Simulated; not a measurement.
# Ga2La, a composed functional +U: a self-consistent calculation at fixed positions

Program: an electronic-structure code (development build), plane waves with its own PAW datasets. The cell matches entry 1523111 of the Crystallography Open Database, at 0.977 times its volume per atom.

## Input

Lengths are in Å, energies in eV and positions fractional. Keys for the starting density, mixing and convergence are left out.

```yaml
crystal:
  lattice:
    - [4.278934, 0.0, 0.0]
    - [-2.139467, 3.705668, 0.0]
    - [0.0, 0.0, 4.380129]
  atoms:
    - { symbol: Ga, position: [0.3333, 0.6667, 0.5] }
    - { symbol: Ga, position: [0.6666, 0.3333, 0.5] }
    - { symbol: La, position: [0.0, 0.0, 0.0] }
kpoints:
  mp_grid: { grid: [5, 5, 4], shift: [0.0, 0.0, 0.5] }
magnetization:
  spin_polarized: false
scf:
  occupations: { method: fermi_dirac, width: 0.026 }
  lower_state_search: "off"
hamiltonian:
  pseudopotentials: { kind: paw }
  xc: { exchange: r2scan, correlation: pbesol }
  hubbard:
    projectors: all-electron-ortho-atomic
    sites: [{ species: La, l: d, u_eff: 1.16 }]
basis:
  ecutwfc: 500
```

## Result

- Free energy: -13867.1912 eV per cell, -4622.3971 eV per atom (its zero depends on the PAW datasets)
- Energy extrapolated to zero smearing: -13867.1898 eV per cell
- Valence electrons: 37
- k-points at the start of the run: 18
- Spin: not polarised

Electrons near each atom are the smooth valence density's integral over a sphere (radii in Å: Ga 1.40, La 1.40). The spheres may overlap, only waves up to 11 Å⁻¹ are summed, and the values aren't ionic charges.

| Atom | Electrons |
|---|---|
| Ga 1 | 12.33 |
| Ga 2 | 12.33 |
| La 3 | 8.18 |

Eigenvalues of the Hubbard occupation matrices (for one spin):

- La 3 5d: 0.14 0.20 0.20 0.22 0.22

Long-wave Fourier components of the smooth valence density, as its integral over the cell times exp(-iG·r), in electrons:

| h k l | d, Å | Re | Im |
|---|---|---|---|
| 0 0 1 | 4.380 | -15.1 | 0.00 |
| 0 1 0 | 3.706 | -4.84 | 0.00 |
| 1 0 0 | 3.706 | -4.85 | 0.00 |
| 1 -1 0 | 3.706 | -4.85 | 0.00 |
| 0 1 1 | 2.829 | 12.4 | 0.00 |
| 0 1 -1 | 2.829 | 12.4 | 0.00 |
| 1 0 1 | 2.829 | 12.4 | 0.00 |
| 1 0 -1 | 2.829 | 12.4 | 0.00 |
| 1 -1 1 | 2.829 | 12.4 | 0.00 |
| 1 -1 -1 | 2.829 | 12.4 | 0.00 |
| 0 0 2 | 2.190 | 16.6 | 0.00 |
| 1 1 0 | 2.139 | 16.3 | 0.00 |
| 1 -2 0 | 2.139 | 16.3 | 0.00 |
| 2 -1 0 | 2.139 | 16.3 | 0.01 |

This state isn't known to be the ground state.
